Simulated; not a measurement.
# Ti2Li4O4, PBE +U: a self-consistent calculation at fixed positions

Program: an electronic-structure code (development build), plane waves with its own PAW datasets. The cell is a known structure type with other elements put in, at an estimated volume. It was generated, and needn't be a real material.

## Input

Lengths are in Å, energies in eV and positions fractional. Keys for the starting density, mixing and convergence are left out.

```yaml
crystal:
  lattice:
    - [0.0, 5.980936, 0.0]
    - [3.759446, 0.0, 0.0]
    - [1.879723, 1.495234, -4.701318]
  atoms:
    - { symbol: Ti, position: [0.0, 0.0, 0.0], spin: 1.0 }
    - { symbol: Ti, position: [0.5, 0.0, 0.0], spin: 1.0 }
    - { symbol: Li, position: [0.1325, 0.265, 0.47], spin: 0.0 }
    - { symbol: Li, position: [0.6325, 0.265, 0.47], spin: 0.0 }
    - { symbol: Li, position: [0.3675, 0.735, 0.53], spin: 0.0 }
    - { symbol: Li, position: [0.8675, 0.735, 0.53], spin: 0.0 }
    - { symbol: O, position: [0.3215, 0.143, 0.714], spin: 0.0 }
    - { symbol: O, position: [0.8215, 0.143, 0.714], spin: 0.0 }
    - { symbol: O, position: [0.1785, 0.857, 0.286], spin: 0.0 }
    - { symbol: O, position: [0.6785, 0.857, 0.286], spin: 0.0 }
kpoints:
  mp_grid: { grid: [3, 5, 4], shift: [0.0, 0.0, 0.0] }
magnetization:
  spin_polarized: true
scf:
  occupations: { method: fermi_dirac }
hamiltonian:
  pseudopotentials: { kind: paw }
  xc: pbe
  hubbard:
    projectors: all-electron-ortho-atomic
    sites: [{ species: Ti, l: d, u_eff: 7.0 }]
    double_counting: amf
basis:
  ecutwfc: 420
```

## Result

- Free energy: -8102.8760 eV per cell, -810.2876 eV per atom (its zero depends on the PAW datasets)
- Energy extrapolated to zero smearing: -8102.8760 eV per cell
- Valence electrons: 60
- k-points at the start of the run: 31
- Spin: collinear, with every site's spin moment under 0.01 μB

Electrons near each atom are the smooth valence density's integral over a sphere (radii in Å: Ti 1.40, Li 1.40, O 0.95). The spheres may overlap, only waves up to 11 Å⁻¹ are summed, and the values aren't ionic charges.

| Atom | Electrons |
|---|---|
| Ti 1 | 11.48 |
| Ti 2 | 11.48 |
| Li 3 | 3.90 |
| Li 4 | 3.90 |
| Li 5 | 3.90 |
| Li 6 | 3.90 |
| O 7 | 5.79 |
| O 8 | 5.79 |
| O 9 | 5.79 |
| O 10 | 5.79 |

Long-wave Fourier components of the smooth valence density, as its integral over the cell times exp(-iG·r), in electrons:

| h k l | d, Å | Re | Im |
|---|---|---|---|
| 0 0 1 | 4.701 | 4.89 | 0.00 |
| 0 1 0 | 3.491 | 27.8 | 0.00 |
| 0 1 1 | 3.491 | 27.8 | 0.00 |
| 2 0 0 | 2.850 | 2.72 | 0.00 |
| 2 0 1 | 2.850 | 2.72 | 0.00 |
| 0 1 2 | 2.407 | 0.08 | 0.00 |
| 0 1 -1 | 2.407 | 0.08 | 0.00 |
| 0 0 2 | 2.351 | 4.77 | 0.00 |
| 2 1 1 | 2.340 | 3.56 | 0.00 |
| 2 -1 0 | 2.340 | 3.56 | 0.00 |
| 2 0 2 | 2.164 | 25.2 | 0.00 |
| 2 0 -1 | 2.164 | 25.2 | 0.00 |
| 2 1 0 | 2.095 | 7.27 | 0.00 |
| 2 1 2 | 2.095 | 7.27 | 0.00 |

This state isn't known to be the ground state.
